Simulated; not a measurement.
# Sm2Hg4, PBE with spin-orbit coupling: a self-consistent calculation at fixed positions

Program: an electronic-structure code (development build), plane waves with its own PAW datasets. The cell is a known structure type with other elements put in, at an estimated volume. It was generated, and needn't be a real material.

## Input

Lengths are in Å, energies in eV and positions fractional. Keys for the starting density, mixing and convergence are left out.

```yaml
crystal:
  lattice:
    - [2.541374, 4.401788, 0.0]
    - [-2.541374, 4.401788, 0.0]
    - [0.0, 0.0, 7.060108]
  atoms:
    - { symbol: Sm, position: [0.0, 0.0, 0.0], spin: 5, spin_axis: [0.0, 0.0, 1.0] }
    - { symbol: Sm, position: [0.0, 0.0, 0.5], spin: 5, spin_axis: [0.0, 0.0, 1.0] }
    - { symbol: Hg, position: [0.3333, 0.3334, 0.215] }
    - { symbol: Hg, position: [0.3333, 0.3334, 0.715] }
    - { symbol: Hg, position: [0.6667, 0.6666, 0.285] }
    - { symbol: Hg, position: [0.6667, 0.6666, 0.785] }
kpoints:
  mp_grid: { grid: [4, 4, 3], shift: [0.0, 0.0, 0.5] }
magnetization:
  noncollinear: true
  spin_orbit: true
scf:
  occupations: { method: fermi_dirac }
hamiltonian:
  pseudopotentials: { kind: paw_fr }
  xc: pbe
basis:
  ecutwfc: 420
```

## Result

- Free energy: -71925.6297 eV per cell, -11987.6050 eV per atom (its zero depends on the PAW datasets)
- Energy extrapolated to zero smearing: -71925.3510 eV per cell
- Valence electrons: 112
- k-points at the start of the run: 17
- Spin: spinor wavefunctions
- Total spin moment of the cell: about (0.0, 0.0, 12.1) μB

Electrons near each atom are the smooth valence density's integral over a sphere (radii in Å: Sm 1.40, Hg 1.40). The spheres may overlap, only waves up to 11 Å⁻¹ are summed, and the values aren't ionic charges. The spin moments are the program's own, under a smooth weight round each atom that overlaps its neighbours', so an atom can show some of a neighbour's spin and they needn't add up to the total.

| Atom | Electrons | Spin moment (x, y, z), μB |
|---|---|---|
| Sm 1 | 13.71 | 0.00, 0.00, 5.35 |
| Sm 2 | 13.71 | 0.00, 0.00, 5.35 |
| Hg 3 | 18.62 | 0.00, 0.00, 0.01 |
| Hg 4 | 18.62 | 0.00, 0.00, 0.01 |
| Hg 5 | 18.62 | 0.00, 0.00, 0.01 |
| Hg 6 | 18.62 | 0.00, 0.00, 0.01 |

Long-wave Fourier components of the smooth valence density, as the integral over the cell of the density times exp(-iG·r), in electrons:

| h k l | d, Å | Re | Im |
|---|---|---|---|
| 0 1 0 | 4.402 | -8.61 | 0.00 |
| 1 0 0 | 4.402 | -8.58 | 0.00 |
| 1 1 0 | 4.402 | -8.58 | 0.00 |
| 0 0 2 | 3.530 | -31.0 | 0.00 |
| 0 1 2 | 2.754 | 19.9 | 0.00 |
| 0 1 -2 | 2.754 | 54.0 | 0.00 |
| 1 0 2 | 2.754 | 19.8 | 0.00 |
| 1 0 -2 | 2.754 | 54.0 | 0.00 |
| 1 1 2 | 2.754 | 54.0 | 0.00 |
| 1 1 -2 | 2.754 | 19.8 | 0.00 |
| 1 -1 0 | 2.541 | 57.1 | 0.00 |
| 1 2 0 | 2.541 | 57.1 | 0.00 |
| 2 1 0 | 2.541 | 57.1 | 0.00 |
| 0 2 0 | 2.201 | -5.50 | 0.00 |

This state isn't known to be the ground state. An open f shell has many self-consistent states, and a run often ends in a higher one.
